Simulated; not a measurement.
# F6KRe2Cu, a composed functional: a self-consistent calculation at fixed positions

Program: an electronic-structure code (development build), plane waves with its own PAW datasets. The cell is a known structure type with other elements put in, at an estimated volume. It was generated, and needn't be a real material.

## Input

Lengths are in Å, energies in eV and positions fractional. Keys for the starting density, mixing and convergence are left out.

```yaml
crystal:
  lattice:
    - [0.0, 4.227422, 4.227422]
    - [4.227422, 0.0, 4.227422]
    - [4.227422, 4.227422, 0.0]
  atoms:
    - { symbol: F, position: [0.773, 0.227, 0.227] }
    - { symbol: F, position: [0.227, 0.773, 0.227] }
    - { symbol: F, position: [0.227, 0.773, 0.773] }
    - { symbol: F, position: [0.773, 0.227, 0.773] }
    - { symbol: F, position: [0.227, 0.227, 0.773] }
    - { symbol: F, position: [0.773, 0.773, 0.227] }
    - { symbol: K, position: [0.5, 0.5, 0.5] }
    - { symbol: Re, position: [0.25, 0.25, 0.25] }
    - { symbol: Re, position: [0.75, 0.75, 0.75] }
    - { symbol: Cu, position: [0.0, 0.0, 0.0] }
kpoints:
  mp_grid: { grid: [4, 4, 4], shift: [0.0, 0.0, 0.0] }
magnetization:
  spin_polarized: false
scf:
  occupations: { method: fermi_dirac, width: 0.0353 }
  lower_state_search: "off"
hamiltonian:
  pseudopotentials: { kind: paw }
  xc: { exchange: { rpbe: 0.83, b88: 0.17 }, correlation: lda }
basis:
  ecutwfc: 420
```

## Result

- Free energy: -35071.0721 eV per cell, -3507.1072 eV per atom (its zero depends on the PAW datasets)
- Energy extrapolated to zero smearing: -35070.9880 eV per cell
- Valence electrons: 100
- k-points at the start of the run: 8
- Spin: not polarised

Electrons near each atom are the smooth valence density's integral over a sphere (radii in Å: F 0.96, K 1.40, Re 1.40, Cu 1.40). The spheres may overlap, only waves up to 11 Å⁻¹ are summed, and the values aren't ionic charges.

| Atom | Electrons |
|---|---|
| F 1 | 6.70 |
| F 2 | 6.70 |
| F 3 | 6.70 |
| F 4 | 6.70 |
| F 5 | 6.70 |
| F 6 | 6.70 |
| K 7 | 8.17 |
| Re 8 | 12.83 |
| Re 9 | 12.83 |
| Cu 10 | 19.53 |

Long-wave Fourier components of the smooth valence density, as its integral over the cell times exp(-iG·r), in electrons:

| h k l | d, Å | Re | Im |
|---|---|---|---|
| 0 0 1 | 4.881 | 15.3 | 0.00 |
| 0 1 0 | 4.881 | 15.3 | 0.00 |
| 1 0 0 | 4.881 | 15.3 | 0.00 |
| 1 1 1 | 4.881 | 15.3 | 0.00 |
| 0 1 1 | 4.227 | 14.5 | 0.00 |
| 1 0 1 | 4.227 | 14.5 | 0.00 |
| 1 1 0 | 4.227 | 14.5 | 0.00 |
| 0 1 -1 | 2.989 | 25.7 | 0.00 |
| 1 0 -1 | 2.989 | 25.7 | 0.00 |
| 1 1 2 | 2.989 | 25.7 | 0.00 |
| 1 2 1 | 2.989 | 25.7 | 0.00 |
| 1 -1 0 | 2.989 | 25.7 | 0.00 |
| 2 1 1 | 2.989 | 25.7 | 0.00 |
| 0 1 2 | 2.549 | 7.70 | 0.00 |

This state isn't known to be the ground state.
